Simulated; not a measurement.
# CuCl2Ca2O2, LDA with spin-orbit coupling: a self-consistent calculation at fixed positions

Program: an electronic-structure code (development build), plane waves with its own PAW datasets. The cell is strained, with displaced atoms. It was generated, and needn't be a real material.

## Input

Lengths are in Å, energies in eV and positions fractional. Keys for the starting density, mixing and convergence are left out.

```yaml
crystal:
  lattice:
    - [3.2e-05, 3.812434, 0.002201]
    - [3.827809, 3.2e-05, -0.002392]
    - [1.918568, 1.901957, -7.411431]
  atoms:
    - { symbol: Cu, position: [0.539855, 0.46086, 0.999485], spin: 1, spin_axis: [0.24321, 0.24111, -0.93953] }
    - { symbol: Cl, position: [0.324131, 0.314662, 0.363877] }
    - { symbol: Cl, position: [0.707736, 0.702938, 0.613687] }
    - { symbol: Ca, position: [0.09232, 0.107734, 0.792542] }
    - { symbol: Ca, position: [0.908267, 0.914725, 0.202769] }
    - { symbol: O, position: [0.515515, 0.001606, 0.992041] }
    - { symbol: O, position: [0.985425, 0.494555, 6.2e-05] }
kpoints:
  mp_grid: { grid: [5, 5, 3], shift: [0.0, 0.0, 0.5] }
magnetization:
  noncollinear: true
  spin_orbit: true
scf:
  occupations: { method: fermi_dirac }
hamiltonian:
  pseudopotentials: { kind: paw_fr }
  xc: lda
basis:
  ecutwfc: 420
```

## Result

- Free energy: -13309.4297 eV per cell, -1901.3471 eV per atom (its zero depends on the PAW datasets)
- Energy extrapolated to zero smearing: -13309.4172 eV per cell
- Valence electrons: 65
- k-points at the start of the run: 75
- Spin: spinor wavefunctions, with every site's spin moment under 0.01 μB

Electrons near each atom are the smooth valence density's integral over a sphere (radii in Å: Cu 1.40, Cl 1.28, Ca 1.40, O 0.95). The spheres may overlap, only waves up to 11 Å⁻¹ are summed, and the values aren't ionic charges.

| Atom | Electrons |
|---|---|
| Cu 1 | 19.87 |
| Cl 2 | 6.22 |
| Cl 3 | 6.21 |
| Ca 4 | 8.53 |
| Ca 5 | 8.54 |
| O 6 | 5.71 |
| O 7 | 5.75 |

Long-wave Fourier components of the smooth valence density, as its integral over the cell times exp(-iG·r), in electrons:

| h k l | d, Å | Re | Im |
|---|---|---|---|
| 0 0 1 | 7.411 | 25.6 | -0.21 |
| 0 1 1 | 3.707 | -8.82 | -4.48 |
| 0 0 2 | 3.706 | 14.7 | 0.27 |
| 0 1 0 | 3.705 | -7.53 | -4.64 |
| 1 0 0 | 3.693 | -7.39 | 5.15 |
| 1 0 1 | 3.691 | -8.93 | 4.76 |
| 0 1 2 | 3.028 | -11.7 | -2.61 |
| 0 1 -1 | 3.024 | -11.2 | -4.44 |
| 1 0 -1 | 3.020 | -10.8 | 3.67 |
| 1 0 2 | 3.017 | -12.1 | 4.04 |
| 1 1 1 | 2.701 | 21.5 | -1.39 |
| 1 -1 0 | 2.701 | 19.9 | -6.01 |
| 1 -1 -1 | 2.539 | 3.12 | -5.49 |
| 1 1 2 | 2.538 | 3.70 | -0.47 |

This state isn't known to be the ground state.
